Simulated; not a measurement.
# F6PtMn, a composed functional: a self-consistent calculation at fixed positions

Program: an electronic-structure code (development build), plane waves with its own PAW datasets. The cell is strained, with displaced atoms. It was generated, and needn't be a real material.

## Input

Lengths are in Å, energies in eV and positions fractional. Keys for the starting density, mixing and convergence are left out.

```yaml
crystal:
  lattice:
    - [4.968312, -0.071615, -0.044248]
    - [-2.546176, 4.305333, -0.0269]
    - [0.000112, -2.8991, 4.873876]
  atoms:
    - { symbol: F, position: [0.247146, 0.885871, 0.772221] }
    - { symbol: F, position: [0.856943, 0.110177, 0.763035] }
    - { symbol: F, position: [0.658142, 0.527965, 0.755279] }
    - { symbol: F, position: [0.769531, 0.107416, 0.247182] }
    - { symbol: F, position: [0.115774, 0.886312, 0.232627] }
    - { symbol: F, position: [0.377313, 0.514499, 0.264809] }
    - { symbol: Pt, position: [0.986631, 0.008232, 0.008059] }
    - { symbol: Mn, position: [0.485521, 0.988594, 0.489797] }
kpoints:
  mp_grid: { grid: [5, 5, 4], shift: [0.0, 0.5, 0.5] }
magnetization:
  spin_polarized: false
scf:
  occupations: { method: fermi_dirac }
  lower_state_search: "off"
hamiltonian:
  pseudopotentials: { kind: paw }
  xc:
    exchange: { pbe: { weight: 1.0, kappa: 1.241, mu: 0.2628 } }
    correlation: pbe
basis:
  ecutwfc: 420
```

## Result

- Free energy: -21400.0107 eV per cell, -2675.0013 eV per atom (its zero depends on the PAW datasets)
- Energy extrapolated to zero smearing: -21399.8819 eV per cell
- Valence electrons: 75
- k-points at the start of the run: 50
- Spin: not polarised

Electrons near each atom are the smooth valence density's integral over a sphere (radii in Å: F 0.96, Pt 1.40, Mn 1.40). The spheres may overlap, only waves up to 11 Å⁻¹ are summed, and the values aren't ionic charges.

| Atom | Electrons |
|---|---|
| F 1 | 6.72 |
| F 2 | 6.78 |
| F 3 | 6.82 |
| F 4 | 6.86 |
| F 5 | 6.79 |
| F 6 | 6.77 |
| Pt 7 | 18.18 |
| Mn 8 | 14.64 |

Long-wave Fourier components of the smooth valence density, as its integral over the cell times exp(-iG·r), in electrons:

| h k l | d, Å | Re | Im |
|---|---|---|---|
| 0 0 1 | 4.840 | 3.52 | -1.49 |
| 1 -1 0 | 4.170 | 2.87 | 2.31 |
| 0 1 -1 | 4.120 | 3.71 | 0.53 |
| 1 0 0 | 4.040 | 2.75 | 1.53 |
| 1 -1 1 | 3.723 | 29.6 | -0.63 |
| 1 0 -1 | 3.704 | 30.6 | 2.08 |
| 0 1 0 | 3.643 | 29.9 | 2.05 |
| 0 1 -2 | 2.796 | 14.3 | -0.98 |
| 1 -1 -1 | 2.792 | 13.2 | 1.45 |
| 1 0 1 | 2.721 | 15.1 | 1.34 |
| 1 -2 1 | 2.500 | 4.56 | -0.22 |
| 2 -1 0 | 2.483 | 4.33 | 2.76 |
| 1 1 -1 | 2.438 | 5.42 | 3.00 |
| 1 0 -2 | 2.426 | -2.21 | 1.55 |

This state isn't known to be the ground state.
